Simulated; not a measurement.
# Ni3Lu, a composed functional: a self-consistent calculation at fixed positions

Program: an electronic-structure code (development build), plane waves with its own PAW datasets. The cell is a known structure type with other elements put in, then strained and with its atoms displaced. It was generated, and needn't be a real material.

## Input

Lengths are in Å, energies in eV and positions fractional. Keys for the starting density, mixing and convergence are left out.

```yaml
crystal:
  lattice:
    - [3.884057, 0.003677, -0.021035]
    - [0.003677, 3.891728, -0.014647]
    - [-0.021035, -0.014647, 3.863051]
  atoms:
    - { symbol: Ni, position: [0.94837, 0.520606, 0.549489], spin: 2.0 }
    - { symbol: Ni, position: [0.494993, 0.977821, 0.527138], spin: 2.0 }
    - { symbol: Ni, position: [0.571444, 0.514088, 0.991129], spin: 2.0 }
    - { symbol: Lu, position: [0.950709, 0.990196, 0.995741] }
kpoints:
  mp_grid: { grid: [3, 3, 3], shift: [0, 0, 0] }
magnetization:
  spin_polarized: true
scf:
  occupations: { method: gaussian, width: 0.2265 }
hamiltonian:
  pseudopotentials: { kind: paw }
  xc:
    exchange: pbe
    correlation: pbe
    exx: { coeff: 0.192, omega: 0.337 }
basis:
  ecutwfc: 420
```

## Result

The hybrid ran on the mesh above. Its free energy and density were then corrected to a 5×5×5 mesh, by adding the change that a PBE run showed between the two meshes.

- Free energy: -32246.6720 eV per cell, -8061.6680 eV per atom (its zero depends on the PAW datasets)
- Valence electrons: 79
- k-points at the start of the run: 14
- Spin: collinear
- Total spin moment of the cell: about -0.4 μB

Electrons near each atom are the smooth valence density's integral over a sphere (radii in Å: Ni 1.38, Lu 1.40). The spheres may overlap, only waves up to 11 Å⁻¹ are summed, and the values aren't ionic charges. The spin moments are the program's own, from other spheres that don't overlap.

| Atom | Electrons | Spin moment, μB |
|---|---|---|
| Ni 1 | 17.81 | -0.31 |
| Ni 2 | 17.71 | -0.19 |
| Ni 3 | 17.88 | -0.21 |
| Lu 4 | 23.29 | 0.04 |

Long-wave Fourier components of the smooth valence density, as its integral over the cell times exp(-iG·r), in electrons:

| h k l | d, Å | Re | Im |
|---|---|---|---|
| 0 1 0 | 3.892 | 4.41 | 6.64 |
| 1 0 0 | 3.884 | 4.19 | 17.0 |
| 0 0 1 | 3.863 | 5.30 | 8.61 |
| 1 0 -1 | 2.754 | 6.57 | 5.77 |
| 0 1 -1 | 2.752 | 3.78 | 0.82 |
| 1 1 0 | 2.752 | 0.71 | -5.53 |
| 1 -1 0 | 2.747 | 3.31 | -4.94 |
| 0 1 1 | 2.731 | 1.91 | -3.28 |
| 1 0 1 | 2.724 | 3.20 | 8.40 |
| 1 1 -1 | 2.255 | 43.7 | 7.70 |
| 1 -1 -1 | 2.241 | 43.8 | 7.08 |
| 1 -1 1 | 2.236 | 46.7 | -1.22 |
| 1 1 1 | 2.228 | 45.7 | -1.31 |
| 0 2 0 | 1.946 | 42.0 | -0.11 |

This state isn't known to be the ground state.
